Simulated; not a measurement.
# LiRhF6, PBE with spin-orbit coupling: a self-consistent calculation at fixed positions

Program: an electronic-structure code (development build), plane waves with its own PAW datasets. The cell is strained, with displaced atoms. It was generated, and needn't be a real material.

## Input

Lengths are in Å, energies in eV and positions fractional. Keys for the starting density, mixing and convergence are left out.

```yaml
crystal:
  lattice:
    - [2.369557, 4.259984, -0.002595]
    - [-2.601165, 4.393703, -0.019458]
    - [0.092384, -2.896025, 4.58852]
  atoms:
    - { symbol: Li, position: [0.483053, 0.51534, 0.498803] }
    - { symbol: Rh, position: [0.00041, 0.989346, 0.99355], spin: 1, spin_axis: [0.01702, -0.53365, 0.84553] }
    - { symbol: F, position: [0.236008, 0.893846, 0.758367] }
    - { symbol: F, position: [0.633583, 0.229608, 0.746414] }
    - { symbol: F, position: [0.885916, 0.64563, 0.770129] }
    - { symbol: F, position: [0.754595, 0.122598, 0.240767] }
    - { symbol: F, position: [0.367276, 0.762405, 0.229538] }
    - { symbol: F, position: [0.130295, 0.344723, 0.239543] }
kpoints:
  mp_grid: { grid: [5, 4, 4], shift: [0.5, 0.0, 0.5] }
magnetization:
  noncollinear: true
  spin_orbit: true
scf:
  occupations: { method: fermi_dirac }
hamiltonian:
  pseudopotentials: { kind: paw_fr }
  xc: pbe
basis:
  ecutwfc: 420
```

## Result

- Free energy: -11457.5243 eV per cell, -1432.1905 eV per atom (its zero depends on the PAW datasets)
- Energy extrapolated to zero smearing: -11457.4480 eV per cell
- Valence electrons: 62
- k-points at the start of the run: 80
- Spin: spinor wavefunctions
- Total spin moment of the cell: about (0.5, -0.4, 1.9) μB

Electrons near each atom are the smooth valence density's integral over a sphere (radii in Å: Li 1.40, Rh 1.40, F 0.96). The spheres may overlap, only waves up to 11 Å⁻¹ are summed, and the values aren't ionic charges. The spin moments are the program's own, under a smooth weight round each atom that overlaps its neighbours', so an atom can show some of a neighbour's spin and they needn't add up to the total.

| Atom | Electrons | Spin moment (x, y, z), μB |
|---|---|---|
| Li 1 | 3.36 | 0.01, -0.01, 0.02 |
| Rh 2 | 17.54 | 0.25, -0.20, 1.00 |
| F 3 | 6.72 | 0.05, -0.04, 0.19 |
| F 4 | 6.67 | 0.04, -0.04, 0.18 |
| F 5 | 6.73 | 0.06, -0.05, 0.23 |
| F 6 | 6.69 | 0.05, -0.04, 0.20 |
| F 7 | 6.70 | 0.05, -0.04, 0.20 |
| F 8 | 6.69 | 0.05, -0.04, 0.18 |

Long-wave Fourier components of the smooth valence density, as the integral over the cell of the density times exp(-iG·r), in electrons:

| h k l | d, Å | Re | Im |
|---|---|---|---|
| 0 0 1 | 4.581 | 13.6 | 0.51 |
| 0 1 0 | 4.188 | 13.9 | 0.33 |
| 1 1 -1 | 4.129 | 12.8 | -0.04 |
| 1 0 0 | 4.028 | 11.7 | -0.67 |
| 0 1 -1 | 3.725 | 19.3 | 0.78 |
| 1 1 0 | 3.651 | 18.3 | 1.03 |
| 1 0 -1 | 3.584 | 19.1 | -1.42 |
| 0 1 1 | 2.699 | 6.12 | 2.21 |
| 1 1 -2 | 2.696 | 7.48 | 1.23 |
| 1 0 1 | 2.666 | 7.00 | 0.81 |
| 1 2 -1 | 2.552 | -3.33 | 0.48 |
| 1 -1 0 | 2.483 | -1.98 | -0.63 |
| 2 1 -1 | 2.436 | -3.71 | 0.61 |
| 0 1 -2 | 2.341 | 5.12 | 1.27 |

This state isn't known to be the ground state.
